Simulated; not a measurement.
# Lu2S2P, a composed functional +U: a self-consistent calculation at fixed positions

Program: an electronic-structure code (development build), plane waves with its own PAW datasets. The cell is a known structure type with other elements put in, then strained and with its atoms displaced. It was generated, and needn't be a real material.

## Input

Lengths are in Å, energies in eV and positions fractional. Keys for the starting density, mixing and convergence are left out.

```yaml
crystal:
  lattice:
    - [3.614097, -0.05503, 0.081397]
    - [-1.854705, 2.986926, -0.020585]
    - [0.212818, 0.060724, 9.261444]
  atoms:
    - { symbol: Lu, position: [0.283418, 0.565753, 0.155573] }
    - { symbol: Lu, position: [0.652247, 0.304885, 0.879157] }
    - { symbol: S, position: [0.384855, 0.74402, 0.649204] }
    - { symbol: S, position: [0.651855, 0.292556, 0.307608] }
    - { symbol: P, position: [0.001593, 0.954187, 0.003494] }
kpoints:
  mp_grid: { grid: [6, 6, 2], shift: [0.0, 0.0, 0.0] }
magnetization:
  spin_polarized: false
scf:
  occupations: { method: fermi_dirac }
  lower_state_search: "off"
hamiltonian:
  pseudopotentials: { kind: paw }
  xc: { exchange: slater, correlation: pbe }
  hubbard:
    projectors: all-electron-ortho-atomic
    sites: [{ species: P, l: p, u_eff: 6.59 }]
basis:
  ecutwfc: 420
```

## Result

- Free energy: -31235.9228 eV per cell, -6247.1846 eV per atom (its zero depends on the PAW datasets)
- Energy extrapolated to zero smearing: -31235.8833 eV per cell
- Valence electrons: 67
- k-points at the start of the run: 40
- Spin: not polarised

Electrons near each atom are the smooth valence density's integral over a sphere (radii in Å: Lu 1.40, S 1.32, P 1.39). The spheres may overlap, only waves up to 11 Å⁻¹ are summed, and the values aren't ionic charges.

| Atom | Electrons |
|---|---|
| Lu 1 | 23.62 |
| Lu 2 | 23.52 |
| S 3 | 4.90 |
| S 4 | 5.37 |
| P 5 | 5.70 |

Eigenvalues of the Hubbard occupation matrices (for one spin):

- P 5 3p: 0.61 0.63 0.66

Long-wave Fourier components of the smooth valence density, as its integral over the cell times exp(-iG·r), in electrons:

| h k l | d, Å | Re | Im |
|---|---|---|---|
| 0 0 1 | 9.254 | 29.8 | -4.19 |
| 0 0 2 | 4.627 | -7.76 | 0.12 |
| 1 -1 0 | 3.126 | -15.1 | 2.18 |
| 0 0 3 | 3.084 | -21.6 | 11.7 |
| 1 0 0 | 3.039 | -15.1 | -2.41 |
| 1 -1 1 | 2.991 | 14.4 | -5.51 |
| 0 1 0 | 2.958 | -20.4 | -8.67 |
| 1 -1 -1 | 2.933 | -25.9 | 1.90 |
| 1 0 1 | 2.927 | -25.8 | -2.97 |
| 1 0 -1 | 2.849 | 14.0 | 4.83 |
| 0 1 1 | 2.829 | 1.56 | 1.61 |
| 0 1 -1 | 2.806 | -23.0 | -16.9 |
| 1 -1 2 | 2.630 | 33.1 | -12.0 |
| 1 0 2 | 2.595 | -25.8 | 0.14 |

This state isn't known to be the ground state.
